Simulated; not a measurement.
# F6CrCs2, PBE: a self-consistent calculation at fixed positions

Program: an electronic-structure code (development build), plane waves with its own PAW datasets. The cell matches entry 1541456 of the Crystallography Open Database, at 1.037 times its volume per atom.

## Input

Lengths are in Å, energies in eV and positions fractional. Keys for the starting density, mixing and convergence are left out.

```yaml
crystal:
  lattice:
    - [0.0, 4.566468, 4.566468]
    - [4.566468, 0.0, 4.566468]
    - [4.566468, 4.566468, 0.0]
  atoms:
    - { symbol: F, position: [0.808, 0.192, 0.192] }
    - { symbol: F, position: [0.192, 0.808, 0.192] }
    - { symbol: F, position: [0.192, 0.808, 0.808] }
    - { symbol: F, position: [0.808, 0.192, 0.808] }
    - { symbol: F, position: [0.192, 0.192, 0.808] }
    - { symbol: F, position: [0.808, 0.808, 0.192] }
    - { symbol: Cr, position: [0.0, 0.0, 0.0] }
    - { symbol: Cs, position: [0.25, 0.25, 0.25] }
    - { symbol: Cs, position: [0.75, 0.75, 0.75] }
kpoints:
  mp_grid: { grid: [4, 4, 4], shift: [0.0, 0.0, 0.0] }
magnetization:
  spin_polarized: false
scf:
  occupations: { method: fermi_dirac }
  lower_state_search: "off"
hamiltonian:
  pseudopotentials: { kind: paw }
  xc: pbe
basis:
  ecutwfc: 420
```

## Result

- Free energy: -19576.3804 eV per cell, -2175.1534 eV per atom (its zero depends on the PAW datasets)
- Energy extrapolated to zero smearing: -19576.1913 eV per cell
- Valence electrons: 74
- k-points at the start of the run: 8
- Spin: not polarised

Electrons near each atom are the smooth valence density's integral over a sphere (radii in Å: F 0.96, Cr 1.40, Cs 1.40). The spheres may overlap, only waves up to 11 Å⁻¹ are summed, and the values aren't ionic charges.

| Atom | Electrons |
|---|---|
| F 1 | 6.75 |
| F 2 | 6.75 |
| F 3 | 6.75 |
| F 4 | 6.75 |
| F 5 | 6.75 |
| F 6 | 6.75 |
| Cr 7 | 16.64 |
| Cs 8 | 6.69 |
| Cs 9 | 6.69 |

Long-wave Fourier components of the smooth valence density, as its integral over the cell times exp(-iG·r), in electrons:

| h k l | d, Å | Re | Im |
|---|---|---|---|
| 0 0 1 | 5.273 | 25.7 | 0.00 |
| 0 1 0 | 5.273 | 25.7 | 0.00 |
| 1 0 0 | 5.273 | 25.7 | 0.00 |
| 1 1 1 | 5.273 | 25.7 | 0.00 |
| 0 1 1 | 4.566 | 16.5 | 0.00 |
| 1 0 1 | 4.566 | 16.5 | 0.00 |
| 1 1 0 | 4.566 | 16.5 | 0.00 |
| 0 1 -1 | 3.229 | 10.8 | 0.00 |
| 1 0 -1 | 3.229 | 10.8 | 0.00 |
| 1 1 2 | 3.229 | 10.8 | 0.00 |
| 1 2 1 | 3.229 | 10.8 | 0.00 |
| 1 -1 0 | 3.229 | 10.8 | 0.00 |
| 2 1 1 | 3.229 | 10.8 | 0.00 |
| 0 1 2 | 2.754 | 6.80 | 0.00 |

This state isn't known to be the ground state.
